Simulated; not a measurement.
# Cl8Li4Cs4, r2SCAN: a self-consistent calculation at fixed positions

Program: an electronic-structure code (development build), plane waves with its own PAW datasets. The cell is a known structure type with other elements put in, at an estimated volume. It was generated, and needn't be a real material.

## Input

Lengths are in Å, energies in eV and positions fractional. Keys for the starting density, mixing and convergence are left out.

```yaml
crystal:
  lattice:
    - [6.650972, 0.0, 0.0]
    - [3.325486, -6.440708, 0.0]
    - [0.127973, 0.0, -9.051496]
  atoms:
    - { symbol: Cl, position: [0.663, 0.674, 0.75] }
    - { symbol: Cl, position: [0.337, 0.326, 0.25] }
    - { symbol: Li, position: [0.459, 0.582, 0.638] }
    - { symbol: Li, position: [0.959, 0.582, 0.862] }
    - { symbol: Li, position: [0.541, 0.418, 0.362] }
    - { symbol: Li, position: [0.041, 0.418, 0.138] }
    - { symbol: Cs, position: [0.6617, 0.1822, 0.9275] }
    - { symbol: Cs, position: [0.1561, 0.1822, 0.5725] }
    - { symbol: Cs, position: [0.3383, 0.8178, 0.0725] }
    - { symbol: Cs, position: [0.8439, 0.8178, 0.4275] }
    - { symbol: Cl, position: [0.151, 0.698, 0.75] }
    - { symbol: Cl, position: [0.849, 0.302, 0.25] }
    - { symbol: Cl, position: [0.601, 0.286, 0.577] }
    - { symbol: Cl, position: [0.113, 0.286, 0.923] }
    - { symbol: Cl, position: [0.399, 0.714, 0.423] }
    - { symbol: Cl, position: [0.887, 0.714, 0.077] }
kpoints:
  mp_grid: { grid: [3, 3, 2], shift: [0.0, 0.5, 0.5] }
magnetization:
  spin_polarized: false
scf:
  occupations: { method: cold, width: 0.0751 }
  lower_state_search: "off"
hamiltonian:
  pseudopotentials: { kind: paw }
  xc: r2scan
total_charge: 1
basis:
  ecutwfc: 500
```

## Result

- Free energy: -32266.1712 eV per cell, -2016.6357 eV per atom (its zero depends on the PAW datasets)
- Energy extrapolated to zero smearing: -32266.1735 eV per cell
- Valence electrons: 103
- k-points at the start of the run: 6
- Spin: not polarised

Electrons near each atom are the smooth valence density's integral over a sphere (radii in Å: Cl 1.28, Li 1.40, Cs 1.40). The spheres may overlap, only waves up to 11 Å⁻¹ are summed, and the values aren't ionic charges.

| Atom | Electrons |
|---|---|
| Cl 1 | 6.27 |
| Cl 2 | 6.27 |
| Li 3 | 4.31 |
| Li 4 | 4.31 |
| Li 5 | 4.31 |
| Li 6 | 4.31 |
| Cs 7 | 6.69 |
| Cs 8 | 6.69 |
| Cs 9 | 6.69 |
| Cs 10 | 6.69 |
| Cl 11 | 6.26 |
| Cl 12 | 6.26 |
| Cl 13 | 6.33 |
| Cl 14 | 6.33 |
| Cl 15 | 6.33 |
| Cl 16 | 6.33 |

Long-wave Fourier components of the smooth valence density, as its integral over the cell times exp(-iG·r), in electrons:

| h k l | d, Å | Re | Im |
|---|---|---|---|
| 0 1 0 | 6.441 | -12.7 | 0.00 |
| 1 0 0 | 5.909 | 0.58 | 0.00 |
| 1 1 0 | 5.909 | 0.58 | 0.00 |
| 0 1 1 | 5.248 | -4.50 | 0.00 |
| 0 1 -1 | 5.248 | 4.50 | 0.00 |
| 1 0 1 | 4.977 | 9.88 | 0.00 |
| 1 1 1 | 4.977 | -9.88 | 0.00 |
| 1 0 -1 | 4.920 | 10.4 | 0.00 |
| 1 1 -1 | 4.920 | -10.4 | 0.00 |
| 0 0 2 | 4.526 | 2.47 | 0.00 |
| 0 1 2 | 3.703 | 10.3 | 0.00 |
| 0 1 -2 | 3.703 | 10.3 | 0.00 |
| 1 0 2 | 3.615 | -4.46 | 0.00 |
| 1 1 2 | 3.615 | -4.46 | 0.00 |

This state isn't known to be the ground state.
